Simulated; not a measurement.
# TbO, a composed functional: a self-consistent calculation at fixed positions

Program: an electronic-structure code (development build), plane waves with its own PAW datasets. The cell is a known structure type with other elements put in, then strained and with its atoms displaced. It was generated, and needn't be a real material.

## Input

Lengths are in Å, energies in eV and positions fractional. Keys for the starting density, mixing and convergence are left out.

```yaml
crystal:
  lattice:
    - [-0.011367, 2.46946, 2.439174]
    - [2.475949, 0.001946, 2.425861]
    - [2.481818, 2.462015, -0.003922]
  atoms:
    - { symbol: Tb, position: [0.99575, 0.947103, 0.024199], spin: 6.0 }
    - { symbol: O, position: [0.563408, 0.489048, 0.466207] }
kpoints:
  mp_grid: { grid: [6, 6, 6], shift: [0, 0, 0] }
magnetization:
  spin_polarized: true
scf:
  occupations: { method: fermi_dirac, width: 0.0331 }
hamiltonian:
  pseudopotentials: { kind: paw }
  xc: { preset: r2scan0, exx: 0.361 }
basis:
  ecutwfc: 500
```

## Result

- Free energy: -10523.9705 eV per cell, -5261.9853 eV per atom (its zero depends on the PAW datasets)
- Energy extrapolated to zero smearing: -10523.9705 eV per cell
- Valence electrons: 25
- k-points at the start of the run: 112
- Spin: collinear
- Total spin moment of the cell: about 6.1 μB

Electrons near each atom are the smooth valence density's integral over a sphere (radii in Å: Tb 1.40, O 0.95). The spheres may overlap, only waves up to 11 Å⁻¹ are summed, and the values aren't ionic charges. The spin moments are the program's own, from other spheres that don't overlap.

| Atom | Electrons | Spin moment, μB |
|---|---|---|
| Tb 1 | 16.87 | 5.94 |
| O 2 | 5.74 | -0.04 |

Long-wave Fourier components of the smooth valence density, as its integral over the cell times exp(-iG·r), in electrons:

| h k l | d, Å | Re | Im |
|---|---|---|---|
| 1 0 0 | 2.854 | 7.03 | 2.00 |
| 0 0 1 | 2.843 | 6.63 | -2.60 |
| 1 1 1 | 2.837 | 6.44 | 2.78 |
| 0 1 0 | 2.833 | 6.05 | 3.29 |
| 0 1 1 | 2.485 | 13.4 | 2.84 |
| 1 0 1 | 2.465 | 13.4 | -1.93 |
| 1 1 0 | 2.434 | 12.6 | 2.09 |
| 1 -1 0 | 1.752 | 8.11 | -2.98 |
| 1 1 2 | 1.748 | 8.60 | 0.57 |
| 1 0 -1 | 1.745 | 8.04 | -0.33 |
| 2 1 1 | 1.735 | 8.02 | 0.20 |
| 1 2 1 | 1.733 | 7.61 | 2.98 |
| 0 1 -1 | 1.729 | 7.72 | 2.45 |
| 1 -1 -1 | 1.499 | 3.16 | 0.39 |

This state isn't known to be the ground state. A hybrid can settle in a wrong state on a partly filled d or f shell, so these values are doubtful.
